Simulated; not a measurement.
# W2Br12Cs4P, r2SCAN: a self-consistent calculation at fixed positions

Program: an electronic-structure code (development build), plane waves with its own PAW datasets. The cell is a crystal's, with a point defect. It was generated, and needn't be a real material.

## Input

Lengths are in Å, energies in eV and positions fractional. Keys for the starting density, mixing and convergence are left out.

```yaml
crystal:
  lattice:
    - [-5.274337, -0.005084, 5.241458]
    - [5.267951, 0.008206, 5.235072]
    - [0.01329, 10.480113, 0.003122]
  atoms:
    - { symbol: W, position: [0.990712, 0.989024, 0.999382] }
    - { symbol: W, position: [0.513111, 0.50155, 0.4879] }
    - { symbol: Br, position: [0.267693, 0.730557, 0.503984] }
    - { symbol: Br, position: [0.754797, 0.25652, 0.983489] }
    - { symbol: Br, position: [0.020813, 0.002733, 0.222184] }
    - { symbol: Br, position: [0.50831, 0.488679, 0.735302] }
    - { symbol: Br, position: [0.235252, 0.765091, 0.990579] }
    - { symbol: Br, position: [0.713281, 0.263731, 0.505728] }
    - { symbol: Br, position: [0.012524, 0.007912, 0.76685] }
    - { symbol: Br, position: [0.510508, 0.487263, 0.262547] }
    - { symbol: Br, position: [0.239041, 0.233648, 0.000912] }
    - { symbol: Br, position: [0.740092, 0.722613, 0.500186] }
    - { symbol: Br, position: [0.251868, 0.271513, 0.509549] }
    - { symbol: Br, position: [0.757794, 0.757153, 0.009908] }
    - { symbol: Cs, position: [0.022049, 0.503488, 0.246699] }
    - { symbol: Cs, position: [0.505235, 0.997166, 0.754777] }
    - { symbol: Cs, position: [0.00054, 0.495784, 0.746152] }
    - { symbol: Cs, position: [0.51074, 0.000153, 0.250318] }
    - { symbol: P, position: [0.91685, 0.965944, 0.545976] }
kpoints:
  mp_grid: { grid: [3, 3, 2], shift: [0.5, 0.0, 0.5] }
magnetization:
  spin_polarized: false
scf:
  occupations: { method: gaussian, width: 0.074 }
  lower_state_search: "off"
hamiltonian:
  pseudopotentials: { kind: paw }
  xc: r2scan
total_charge: 2
basis:
  ecutwfc: 500
```

## Result

- Free energy: -77840.3075 eV per cell, -4096.8583 eV per atom (its zero depends on the PAW datasets)
- Energy extrapolated to zero smearing: -77840.2884 eV per cell
- Valence electrons: 151
- k-points at the start of the run: 9
- Spin: not polarised

Electrons near each atom are the smooth valence density's integral over a sphere (radii in Å: W 1.40, Br 1.40, Cs 1.40, P 1.39). The spheres may overlap, only waves up to 11 Å⁻¹ are summed, and the values aren't ionic charges.

| Atom | Electrons |
|---|---|
| W 1 | 12.35 |
| W 2 | 12.53 |
| Br 3 | 6.14 |
| Br 4 | 6.07 |
| Br 5 | 6.21 |
| Br 6 | 6.11 |
| Br 7 | 6.14 |
| Br 8 | 6.28 |
| Br 9 | 6.21 |
| Br 10 | 6.18 |
| Br 11 | 6.11 |
| Br 12 | 6.33 |
| Br 13 | 6.11 |
| Br 14 | 6.14 |
| Cs 15 | 6.67 |
| Cs 16 | 6.67 |
| Cs 17 | 6.68 |
| Cs 18 | 6.67 |
| P 19 | 4.16 |

Long-wave Fourier components of the smooth valence density, as its integral over the cell times exp(-iG·r), in electrons:

| h k l | d, Å | Re | Im |
|---|---|---|---|
| 0 0 1 | 10.480 | -3.33 | 1.86 |
| 1 0 0 | 7.436 | 2.34 | 2.59 |
| 0 1 0 | 7.427 | 2.03 | 0.37 |
| 1 0 -1 | 6.068 | 26.9 | -3.78 |
| 0 1 1 | 6.066 | 27.4 | 1.74 |
| 1 0 1 | 6.061 | 24.9 | -0.25 |
| 0 1 -1 | 6.053 | 25.2 | -1.78 |
| 1 -1 0 | 5.271 | 22.2 | -2.03 |
| 0 0 2 | 5.240 | 21.8 | -1.40 |
| 1 1 0 | 5.238 | 21.3 | 2.35 |
| 1 -1 -1 | 4.714 | -2.36 | -0.11 |
| 1 -1 1 | 4.704 | -2.82 | -2.08 |
| 1 1 1 | 4.687 | -1.56 | -0.02 |
| 1 1 -1 | 4.684 | -2.50 | -2.06 |

This state isn't known to be the ground state.
